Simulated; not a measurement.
# C2H4F2I2, r2SCAN: a self-consistent calculation at fixed positions

Program: an electronic-structure code (development build), plane waves with its own PAW datasets. The cell is a known structure type with other elements put in, then strained and with its atoms displaced. It was generated, and needn't be a real material.

## Input

Lengths are in Å, energies in eV and positions fractional. Keys for the starting density, mixing and convergence are left out.

```yaml
crystal:
  lattice:
    - [7.438013, 0.02465, 0.034744]
    - [0.015108, 4.462263, 0.002029]
    - [-1.699416, -0.00338, 5.075162]
  atoms:
    - { symbol: C, position: [0.191945, 0.859817, 0.348732] }
    - { symbol: C, position: [0.807393, 0.357753, 0.645573] }
    - { symbol: H, position: [0.148268, 0.607164, 0.28938] }
    - { symbol: H, position: [0.849293, 0.108896, 0.706039] }
    - { symbol: H, position: [0.265715, 0.890339, 0.574165] }
    - { symbol: H, position: [0.734242, 0.391488, 0.429574] }
    - { symbol: F, position: [0.367466, 0.998645, 0.167889] }
    - { symbol: F, position: [0.632584, 0.491229, 0.833167] }
    - { symbol: I, position: [0.014614, 0.04265, 0.265032] }
    - { symbol: I, position: [0.986826, 0.545618, 0.73459] }
kpoints:
  mp_grid: { grid: [3, 4, 4], shift: [0.5, 0.0, 0.0] }
magnetization:
  spin_polarized: false
scf:
  occupations: { method: fermi_dirac }
  lower_state_search: "off"
hamiltonian:
  pseudopotentials: { kind: paw }
  xc: r2scan
basis:
  ecutwfc: 500
```

## Result

- Free energy: -17222.0260 eV per cell, -1722.2026 eV per atom (its zero depends on the PAW datasets)
- Energy extrapolated to zero smearing: -17222.0259 eV per cell
- Valence electrons: 60
- k-points at the start of the run: 26
- Spin: not polarised

Electrons near each atom are the smooth valence density's integral over a sphere (radii in Å: C 1.06, H 0.66, F 0.96, I 1.40). The spheres may overlap, only waves up to 11 Å⁻¹ are summed, and the values aren't ionic charges.

| Atom | Electrons |
|---|---|
| C 1 | 5.06 |
| C 2 | 4.95 |
| H 3 | 0.77 |
| H 4 | 0.79 |
| H 5 | 0.78 |
| H 6 | 0.83 |
| F 7 | 6.57 |
| F 8 | 6.57 |
| I 9 | 16.23 |
| I 10 | 16.14 |

Long-wave Fourier components of the smooth valence density, as its integral over the cell times exp(-iG·r), in electrons:

| h k l | d, Å | Re | Im |
|---|---|---|---|
| 1 0 0 | 7.064 | 24.2 | -0.12 |
| 0 0 1 | 5.083 | -1.82 | -0.09 |
| 1 0 -1 | 4.920 | 7.75 | -0.05 |
| 0 1 0 | 4.462 | 0.10 | -0.09 |
| 1 1 0 | 3.784 | 5.46 | -13.9 |
| 1 -1 0 | 3.761 | -5.34 | -14.7 |
| 1 0 1 | 3.623 | -21.9 | -0.08 |
| 2 0 0 | 3.532 | 15.9 | -0.22 |
| 2 0 -1 | 3.451 | -1.20 | -0.11 |
| 0 1 1 | 3.355 | -1.96 | -32.4 |
| 0 1 -1 | 3.352 | 2.00 | 32.2 |
| 1 1 -1 | 3.312 | 1.65 | 12.9 |
| 1 -1 -1 | 3.299 | -1.25 | 13.0 |
| 1 1 1 | 2.818 | -6.73 | -13.7 |

This state isn't known to be the ground state.
